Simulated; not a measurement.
# F6SiBa, PBE: a self-consistent calculation at fixed positions

Program: an electronic-structure code (development build), plane waves with its own PAW datasets. The cell is strained, with displaced atoms. It was generated, and needn't be a real material.

## Input

Lengths are in Å, energies in eV and positions fractional. Keys for the starting density, mixing and convergence are left out.

```yaml
crystal:
  lattice:
    - [3.7169, 2.135773, 2.421506]
    - [-3.608457, 2.0567, 2.324983]
    - [-0.014257, -3.989141, 2.192794]
  atoms:
    - { symbol: F, position: [0.252835, 0.917982, 0.249852] }
    - { symbol: F, position: [0.237162, 0.241964, 0.922194] }
    - { symbol: F, position: [0.917018, 0.240926, 0.263616] }
    - { symbol: F, position: [0.749148, 0.064001, 0.742144] }
    - { symbol: F, position: [0.082208, 0.749177, 0.74882] }
    - { symbol: F, position: [0.737276, 0.74183, 0.04926] }
    - { symbol: Si, position: [0.014969, 0.003996, 0.009694] }
    - { symbol: Ba, position: [0.519257, 0.505203, 0.508825] }
kpoints:
  mp_grid: { grid: [4, 4, 4], shift: [0.5, 0.5, 0.5] }
magnetization:
  spin_polarized: false
scf:
  occupations: { method: gaussian, width: 0.0322 }
  lower_state_search: "off"
hamiltonian:
  pseudopotentials: { kind: paw }
  xc: pbe
basis:
  ecutwfc: 420
```

## Result

- Free energy: -11446.4721 eV per cell, -1430.8090 eV per atom (its zero depends on the PAW datasets)
- Energy extrapolated to zero smearing: -11446.4721 eV per cell
- Valence electrons: 56
- k-points at the start of the run: 32
- Spin: not polarised

Electrons near each atom are the smooth valence density's integral over a sphere (radii in Å: F 0.96, Si 1.40, Ba 1.40). The spheres may overlap, only waves up to 11 Å⁻¹ are summed, and the values aren't ionic charges.

| Atom | Electrons |
|---|---|
| F 1 | 6.84 |
| F 2 | 6.86 |
| F 3 | 6.82 |
| F 4 | 6.81 |
| F 5 | 6.83 |
| F 6 | 6.80 |
| Si 7 | 8.59 |
| Ba 8 | 7.32 |

Long-wave Fourier components of the smooth valence density, as the integral over the cell of the density times exp(-iG·r), in electrons:

| h k l | d, Å | Re | Im |
|---|---|---|---|
| 1 0 0 | 4.801 | 7.00 | 0.62 |
| 0 1 0 | 4.645 | 7.79 | 0.82 |
| 0 0 1 | 4.441 | 6.85 | 1.30 |
| 1 -1 0 | 3.661 | 6.88 | 0.35 |
| 1 0 -1 | 3.576 | 6.73 | -0.94 |
| 0 1 -1 | 3.514 | 7.37 | 0.96 |
| 1 1 0 | 3.088 | 4.02 | -1.69 |
| 1 0 1 | 3.016 | 2.48 | -0.40 |
| 0 1 1 | 2.974 | 2.04 | 0.72 |
| 1 1 -1 | 2.844 | 6.10 | 0.69 |
| 1 -1 1 | 2.827 | 7.55 | 1.18 |
| 1 -1 -1 | 2.823 | 7.80 | -1.42 |
| 2 0 0 | 2.401 | -11.7 | -1.99 |
| 0 2 0 | 2.322 | -10.7 | -1.04 |

This state isn't known to be the ground state.
